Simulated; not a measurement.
# SbO6Tl2, a composed functional: a self-consistent calculation at fixed positions

Program: an electronic-structure code (development build), plane waves with its own PAW datasets. The cell is a crystal's, with a point defect. It was generated, and needn't be a real material.

## Input

Lengths are in Å, energies in eV and positions fractional. Keys for the starting density, mixing and convergence are left out.

```yaml
crystal:
  lattice:
    - [-0.041969, 4.137876, 4.072008]
    - [4.026579, -0.027026, 4.057065]
    - [4.126423, 4.222777, -0.12687]
  atoms:
    - { symbol: Sb, position: [0.989011, 0.977927, 0.011022] }
    - { symbol: O, position: [0.787131, 0.232457, 0.241157] }
    - { symbol: O, position: [0.234191, 0.745752, 0.288147] }
    - { symbol: O, position: [0.248471, 0.776632, 0.750098] }
    - { symbol: O, position: [0.724899, 0.23772, 0.811044] }
    - { symbol: O, position: [0.231437, 0.252977, 0.738116] }
    - { symbol: O, position: [0.796823, 0.739317, 0.218165] }
    - { symbol: Tl, position: [0.245554, 0.253107, 0.27683] }
    - { symbol: Tl, position: [0.749675, 0.731808, 0.78275] }
kpoints:
  mp_grid: { grid: [4, 4, 4], shift: [0.5, 0.5, 0.0] }
magnetization:
  spin_polarized: false
scf:
  occupations: { method: fermi_dirac }
  lower_state_search: "off"
hamiltonian:
  pseudopotentials: { kind: paw }
  xc:
    exchange: { pbe: { weight: 1.0, kappa: 1.199, mu: 0.1602 } }
    correlation: pbe
basis:
  ecutwfc: 420
```

## Result

- Free energy: -32499.8083 eV per cell, -3611.0898 eV per atom (its zero depends on the PAW datasets)
- Energy extrapolated to zero smearing: -32499.6461 eV per cell
- Valence electrons: 77
- k-points at the start of the run: 32
- Spin: not polarised

Electrons near each atom are the smooth valence density's integral over a sphere (radii in Å: Sb 1.40, O 0.95, Tl 1.40). The spheres may overlap, only waves up to 11 Å⁻¹ are summed, and the values aren't ionic charges.

| Atom | Electrons |
|---|---|
| Sb 1 | 14.29 |
| O 2 | 5.45 |
| O 3 | 5.35 |
| O 4 | 5.51 |
| O 5 | 5.49 |
| O 6 | 5.37 |
| O 7 | 5.66 |
| Tl 8 | 10.89 |
| Tl 9 | 10.89 |

Long-wave Fourier components of the smooth valence density, as its integral over the cell times exp(-iG·r), in electrons:

| h k l | d, Å | Re | Im |
|---|---|---|---|
| 0 0 1 | 4.900 | 13.6 | -1.01 |
| 1 0 0 | 4.769 | 14.8 | 0.49 |
| 0 1 0 | 4.743 | 11.3 | 1.52 |
| 1 1 1 | 4.703 | 13.7 | 1.58 |
| 1 0 1 | 4.192 | 3.64 | 4.56 |
| 1 1 0 | 4.125 | 3.06 | 2.17 |
| 0 1 1 | 4.095 | 3.15 | 2.23 |
| 0 1 -1 | 2.980 | 13.5 | 2.34 |
| 1 0 -1 | 2.957 | 12.9 | 10.8 |
| 1 1 2 | 2.949 | 13.5 | 2.77 |
| 1 -1 0 | 2.910 | 13.2 | -1.98 |
| 2 1 1 | 2.902 | 13.1 | -1.50 |
| 1 2 1 | 2.858 | 12.7 | 0.97 |
| 1 0 2 | 2.555 | 5.16 | -0.08 |

This state isn't known to be the ground state.
